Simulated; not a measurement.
# Cl4Hg2, a composed functional: a self-consistent calculation at fixed positions

Program: an electronic-structure code (development build), plane waves with its own PAW datasets. The cell is a known structure type with other elements put in, then strained and with its atoms displaced. It was generated, and needn't be a real material.

## Input

Lengths are in Å, energies in eV and positions fractional. Keys for the starting density, mixing and convergence are left out.

```yaml
crystal:
  lattice:
    - [-0.021692, 0.011069, 5.659386]
    - [5.762137, 0.008844, -0.021932]
    - [2.90012, 5.414676, -2.830275]
  atoms:
    - { symbol: Cl, position: [0.127603, 0.058881, 0.232401] }
    - { symbol: Cl, position: [0.880092, 0.876541, 0.800444] }
    - { symbol: Cl, position: [0.401443, 0.329436, 0.774549] }
    - { symbol: Cl, position: [0.602749, 0.714499, 0.198782] }
    - { symbol: Hg, position: [0.25534, 0.985172, 0.98885] }
    - { symbol: Hg, position: [0.749898, 0.966122, 0.013447] }
kpoints:
  mp_grid: { grid: [4, 4, 4], shift: [0.5, 0.0, 0.0] }
magnetization:
  spin_polarized: false
scf:
  occupations: { method: fermi_dirac }
  lower_state_search: "off"
hamiltonian:
  pseudopotentials: { kind: paw }
  xc: { exchange: { rpw86: 0.83, b88: 0.17 }, correlation: vwn5 }
basis:
  ecutwfc: 420
```

## Result

- Free energy: -32402.8956 eV per cell, -5400.4826 eV per atom (its zero depends on the PAW datasets)
- Energy extrapolated to zero smearing: -32402.8956 eV per cell
- Valence electrons: 68
- k-points at the start of the run: 32
- Spin: not polarised

Electrons near each atom are the smooth valence density's integral over a sphere (radii in Å: Cl 1.28, Hg 1.40). The spheres may overlap, only waves up to 11 Å⁻¹ are summed, and the values aren't ionic charges.

| Atom | Electrons |
|---|---|
| Cl 1 | 6.53 |
| Cl 2 | 6.69 |
| Cl 3 | 6.45 |
| Cl 4 | 7.38 |
| Hg 5 | 19.48 |
| Hg 6 | 19.81 |

Long-wave Fourier components of the smooth valence density, as the integral over the cell of the density times exp(-iG·r), in electrons:

| h k l | d, Å | Re | Im |
|---|---|---|---|
| 0 0 1 | 5.416 | 38.7 | -0.26 |
| 0 1 1 | 5.093 | 38.0 | 3.88 |
| 0 1 0 | 5.080 | 37.8 | 7.40 |
| 1 0 0 | 5.024 | -1.61 | -0.13 |
| 1 0 -1 | 5.008 | -2.29 | 1.61 |
| 1 -1 -1 | 4.053 | -0.35 | -0.47 |
| 1 1 0 | 4.022 | -2.77 | 0.46 |
| 1 -1 0 | 3.246 | 15.1 | -1.12 |
| 1 -1 -2 | 3.244 | -17.1 | 0.94 |
| 1 1 1 | 3.237 | -14.9 | -0.04 |
| 1 1 -1 | 3.221 | 10.1 | 0.00 |
| 0 1 2 | 3.064 | 23.1 | 3.67 |
| 0 1 -1 | 3.055 | 22.6 | 7.16 |
| 1 0 1 | 3.049 | 0.47 | 0.62 |

This state isn't known to be the ground state.
